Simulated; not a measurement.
# SiCH4, r2SCAN: a self-consistent calculation at fixed positions

Program: an electronic-structure code (development build), plane waves with its own PAW datasets. The system is an isolated atom, molecule or cluster in a periodic box.

## Input

Lengths are in Å, energies in eV and positions fractional. Keys for the starting density, mixing and convergence are left out.

```yaml
crystal:
  lattice:
    - [10.67321, 0.0, 0.0]
    - [0.0, 10.572744, 0.0]
    - [0.0, 0.0, 12.368711]
  atoms:
    - { symbol: Si, position: [0.437888099, 0.533169878, 0.568030354], spin: 2.0 }
    - { symbol: C, position: [0.474734266, 0.498939301, 0.421918464] }
    - { symbol: H, position: [0.545956108, 0.484071086, 0.628278398] }
    - { symbol: H, position: [0.57395705, 0.506235933, 0.40301374] }
    - { symbol: H, position: [0.42604295, 0.581142546, 0.371721602] }
    - { symbol: H, position: [0.440846287, 0.418857454, 0.399228347] }
kpoints:
  mp_grid: { grid: [1, 1, 1], shift: [0.0, 0.0, 0.0] }
magnetization:
  spin_polarized: true
scf:
  occupations: { method: gaussian, width: 0.1808 }
hamiltonian:
  pseudopotentials: { kind: paw }
  xc: r2scan
basis:
  ecutwfc: 500
```

## Result

- Free energy: -952.0844 eV per cell, -158.6807 eV per atom (its zero depends on the PAW datasets)
- Energy extrapolated to zero smearing: -952.0844 eV per cell
- Valence electrons: 12
- k-points at the start of the run: 1
- Spin: collinear, with every site's spin moment under 0.01 μB

Electrons near each atom are the smooth valence density's integral over a sphere (radii in Å: Si 1.40, C 1.06, H 0.66). The spheres may overlap, only waves up to 11 Å⁻¹ are summed, and the values aren't ionic charges.

| Atom | Electrons |
|---|---|
| Si 1 | 3.42 |
| C 2 | 4.57 |
| H 3 | 0.75 |
| H 4 | 0.87 |
| H 5 | 0.76 |
| H 6 | 1.04 |

Long-wave Fourier components of the smooth valence density, as its integral over the cell times exp(-iG·r), in electrons:

| h k l | d, Å | Re | Im |
|---|---|---|---|
| 0 0 1 | 12.369 | -9.69 | -1.33 |
| 1 0 0 | 10.673 | -10.6 | -2.09 |
| 0 1 0 | 10.573 | -11.0 | 0.70 |
| 1 0 1 | 8.081 | 8.42 | 3.12 |
| 1 0 -1 | 8.081 | 8.75 | 0.35 |
| 0 1 1 | 8.037 | 8.70 | 0.73 |
| 0 1 -1 | 8.037 | 9.08 | -1.82 |
| 1 1 0 | 7.511 | 10.2 | 1.27 |
| 1 -1 0 | 7.511 | 9.36 | 2.31 |
| 1 1 1 | 6.420 | -7.92 | -2.26 |
| 1 1 -1 | 6.420 | -8.52 | 0.07 |
| 1 -1 1 | 6.420 | -7.57 | -3.34 |
| 1 -1 -1 | 6.420 | -7.62 | -0.45 |
| 0 0 2 | 6.184 | 4.31 | 2.33 |

This state isn't known to be the ground state.
